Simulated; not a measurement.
# Ca2In4P4, PBE: a self-consistent calculation at fixed positions

Program: an electronic-structure code (development build), plane waves with its own PAW datasets. The cell is disordered. It was generated, and needn't be a real material.

## Input

Lengths are in Å, energies in eV and positions fractional. Keys for the starting density, mixing and convergence are left out.

```yaml
crystal:
  lattice:
    - [6.234678, -1.234411, -0.564691]
    - [-0.000845, 6.876616, -0.611309]
    - [0.111824, 1.095363, 6.065756]
  atoms:
    - { symbol: Ca, position: [0.328237, 0.43043, 0.954727] }
    - { symbol: Ca, position: [0.940913, 0.672822, 0.600489] }
    - { symbol: In, position: [0.487326, 0.268108, 0.454056] }
    - { symbol: In, position: [0.933783, 0.193845, 0.637859] }
    - { symbol: In, position: [0.560543, 0.873112, 0.768482] }
    - { symbol: In, position: [0.405645, 0.789662, 0.290946] }
    - { symbol: P, position: [0.094558, 0.036199, 0.296141] }
    - { symbol: P, position: [0.191303, 0.966855, 0.918162] }
    - { symbol: P, position: [0.767707, 0.661518, 0.11745] }
    - { symbol: P, position: [0.885439, 0.317156, 0.140941] }
kpoints:
  mp_grid: { grid: [3, 3, 3], shift: [0.0, 0.5, 0.0] }
magnetization:
  spin_polarized: false
scf:
  occupations: { method: fermi_dirac }
  lower_state_search: "off"
hamiltonian:
  pseudopotentials: { kind: paw }
  xc: pbe
basis:
  ecutwfc: 420
```

## Result

- Free energy: -29048.2218 eV per cell, -2904.8222 eV per atom (its zero depends on the PAW datasets)
- Energy extrapolated to zero smearing: -29048.1261 eV per cell
- Valence electrons: 92
- k-points at the start of the run: 14
- Spin: not polarised

Electrons near each atom are the smooth valence density's integral over a sphere (radii in Å: Ca 1.40, In 1.40, P 1.39). The spheres may overlap, only waves up to 11 Å⁻¹ are summed, and the values aren't ionic charges.

| Atom | Electrons |
|---|---|
| Ca 1 | 8.38 |
| Ca 2 | 8.37 |
| In 3 | 11.35 |
| In 4 | 11.42 |
| In 5 | 11.42 |
| In 6 | 11.37 |
| P 7 | 4.26 |
| P 8 | 4.27 |
| P 9 | 4.19 |
| P 10 | 4.11 |

Long-wave Fourier components of the smooth valence density, as the integral over the cell of the density times exp(-iG·r), in electrons:

| h k l | d, Å | Re | Im |
|---|---|---|---|
| 0 1 0 | 6.767 | 5.91 | 0.76 |
| 1 0 0 | 6.246 | -8.55 | -2.10 |
| 0 0 1 | 6.116 | -10.4 | 5.28 |
| 1 -1 0 | 5.058 | -1.72 | 8.26 |
| 0 1 1 | 4.710 | -2.68 | 11.2 |
| 1 0 -1 | 4.578 | 6.37 | -14.2 |
| 0 1 -1 | 4.382 | -6.90 | 2.18 |
| 1 1 0 | 4.231 | -1.61 | -7.50 |
| 1 0 1 | 4.187 | -10.4 | 0.91 |
| 1 -1 -1 | 4.164 | 15.0 | 7.48 |
| 1 -1 1 | 3.677 | -3.46 | 9.92 |
| 1 1 -1 | 3.504 | 2.29 | 5.48 |
| 1 1 1 | 3.455 | -6.45 | -11.8 |
| 0 2 0 | 3.383 | -20.0 | 8.11 |

This state isn't known to be the ground state.
